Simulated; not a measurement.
# F6AgZr, r2SCAN: a self-consistent calculation at fixed positions

Program: an electronic-structure code (development build), plane waves with its own PAW datasets. The cell is a slab in vacuum. It was generated, and needn't be a real material.

## Input

Lengths are in Å, energies in eV and positions fractional. Keys for the starting density, mixing and convergence are left out.

```yaml
crystal:
  lattice:
    - [5.785337, 0.0, 0.0]
    - [2.83778, 4.901109, 0.0]
    - [0.0, 0.0, 20.67651894]
  atoms:
    - { symbol: F, position: [0.983134, 0.406133, 0.5341519] }
    - { symbol: F, position: [0.272419, 0.804991, 0.42089054] }
    - { symbol: F, position: [0.491688, 0.951325, 0.513466] }
    - { symbol: F, position: [0.811757, 0.303943, 0.41127065] }
    - { symbol: F, position: [0.242797, 0.319528, 0.41109435] }
    - { symbol: F, position: [0.033387, 0.923244, 0.52949802] }
    - { symbol: Ag, position: [0.781186, 0.796628, 0.58890566] }
    - { symbol: Zr, position: [0.118809, 0.112698, 0.46760428] }
kpoints:
  mp_grid: { grid: [4, 4, 1], shift: [0.5, 0.5, 0.0] }
magnetization:
  spin_polarized: false
scf:
  occupations: { method: gaussian, width: 0.0789 }
  lower_state_search: "off"
hamiltonian:
  pseudopotentials: { kind: paw }
  xc: r2scan
efield:
  axis: 3
  dipole_correction: true
  amplitude: 0.006
basis:
  ecutwfc: 500
```

## Result

- Free energy: -16659.1329 eV per cell, -2082.3916 eV per atom (its zero depends on the PAW datasets)
- Energy extrapolated to zero smearing: -16659.1089 eV per cell
- Valence electrons: 73
- k-points at the start of the run: 8
- Spin: not polarised

Electrons near each atom are the smooth valence density's integral over a sphere (radii in Å: F 0.96, Ag 1.40, Zr 1.40). The spheres may overlap, only waves up to 11 Å⁻¹ are summed, and the values aren't ionic charges.

| Atom | Electrons |
|---|---|
| F 1 | 6.76 |
| F 2 | 6.80 |
| F 3 | 6.72 |
| F 4 | 6.66 |
| F 5 | 6.60 |
| F 6 | 6.81 |
| Ag 7 | 17.78 |
| Zr 8 | 11.13 |

Long-wave Fourier components of the smooth valence density, as the integral over the cell of the density times exp(-iG·r), in electrons:

| h k l | d, Å | Re | Im |
|---|---|---|---|
| 0 0 1 | 20.677 | -66.0 | 0.02 |
| 0 0 2 | 10.338 | 47.5 | -0.19 |
| 0 0 3 | 6.892 | -23.2 | 0.74 |
| 0 0 4 | 5.169 | 0.74 | -1.88 |
| 1 0 0 | 5.007 | 17.6 | 1.91 |
| 1 1 0 | 4.958 | -13.3 | -10.6 |
| 0 1 0 | 4.901 | 14.9 | 5.23 |
| 1 0 1 | 4.866 | -28.9 | 0.89 |
| 1 0 -1 | 4.866 | -3.76 | -1.92 |
| 1 1 1 | 4.821 | 4.35 | 0.59 |
| 1 1 -1 | 4.821 | 18.8 | 20.9 |
| 0 1 1 | 4.769 | -26.7 | -1.01 |
| 0 1 -1 | 4.769 | -1.97 | -7.24 |
| 1 0 2 | 4.506 | 34.0 | -5.59 |

This state isn't known to be the ground state.
